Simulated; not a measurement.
# Y2In4S8As, PBE: a self-consistent calculation at fixed positions

Program: an electronic-structure code (development build), plane waves with its own PAW datasets. The cell is a crystal's, with a point defect. It was generated, and needn't be a real material.

## Input

Lengths are in Å, energies in eV and positions fractional. Keys for the starting density, mixing and convergence are left out.

```yaml
crystal:
  lattice:
    - [0.16322, 5.353411, 5.382725]
    - [5.495795, 0.038817, 5.507128]
    - [5.432776, 5.414795, 0.101837]
  atoms:
    - { symbol: "Y", position: [0.002529, 0.994581, 0.003281] }
    - { symbol: "Y", position: [0.259769, 0.242502, 0.249844] }
    - { symbol: In, position: [0.617837, 0.613899, 0.636089] }
    - { symbol: In, position: [0.11347, 0.638374, 0.61658] }
    - { symbol: In, position: [0.61367, 0.623235, 0.145113] }
    - { symbol: In, position: [0.618665, 0.126077, 0.632675] }
    - { symbol: S, position: [0.39278, 0.382745, 0.385439] }
    - { symbol: S, position: [0.421849, 0.842164, 0.872912] }
    - { symbol: S, position: [0.385534, 0.393736, 0.818935] }
    - { symbol: S, position: [0.863366, 0.426571, 0.864885] }
    - { symbol: S, position: [0.821121, 0.384661, 0.397959] }
    - { symbol: S, position: [0.863565, 0.849589, 0.86832] }
    - { symbol: S, position: [0.396544, 0.804772, 0.406427] }
    - { symbol: S, position: [0.860114, 0.872277, 0.427247] }
    - { symbol: As, position: [0.605292, 0.107447, 0.337754] }
kpoints:
  mp_grid: { grid: [3, 3, 3], shift: [0.5, 0.0, 0.0] }
magnetization:
  spin_polarized: false
scf:
  occupations: { method: fermi_dirac }
  lower_state_search: "off"
hamiltonian:
  pseudopotentials: { kind: paw }
  xc: pbe
basis:
  ecutwfc: 420
```

## Result

- Free energy: -42164.5075 eV per cell, -2810.9672 eV per atom (its zero depends on the PAW datasets)
- Energy extrapolated to zero smearing: -42164.4289 eV per cell
- Valence electrons: 137
- k-points at the start of the run: 14
- Spin: not polarised

Electrons near each atom are the smooth valence density's integral over a sphere (radii in Å: Y 1.40, In 1.40, S 1.32, As 1.40). The spheres may overlap, only waves up to 11 Å⁻¹ are summed, and the values aren't ionic charges.

| Atom | Electrons |
|---|---|
| Y 1 | 8.98 |
| Y 2 | 9.02 |
| In 3 | 11.65 |
| In 4 | 11.78 |
| In 5 | 11.71 |
| In 6 | 11.82 |
| S 7 | 5.92 |
| S 8 | 5.51 |
| S 9 | 5.53 |
| S 10 | 5.46 |
| S 11 | 5.52 |
| S 12 | 5.48 |
| S 13 | 5.58 |
| S 14 | 5.93 |
| As 15 | 15.34 |

Long-wave Fourier components of the smooth valence density, as its integral over the cell times exp(-iG·r), in electrons:

| h k l | d, Å | Re | Im |
|---|---|---|---|
| 1 1 1 | 6.329 | 0.69 | -15.5 |
| 0 1 0 | 6.268 | -0.97 | 3.25 |
| 0 0 1 | 6.172 | -18.5 | -0.95 |
| 1 0 0 | 6.078 | -22.7 | 18.4 |
| 1 1 0 | 5.390 | -0.04 | 13.3 |
| 0 1 1 | 5.378 | -11.7 | -4.54 |
| 1 0 1 | 5.364 | 12.1 | 4.95 |
| 1 2 1 | 3.890 | 21.4 | -11.3 |
| 1 1 2 | 3.834 | 6.02 | -6.83 |
| 0 1 -1 | 3.811 | 16.2 | 11.7 |
| 2 1 1 | 3.793 | 7.71 | 6.47 |
| 1 -1 0 | 3.763 | 2.92 | -1.88 |
| 1 0 -1 | 3.730 | 13.0 | -12.2 |
| 1 2 2 | 3.297 | 3.52 | -16.0 |

This state isn't known to be the ground state.
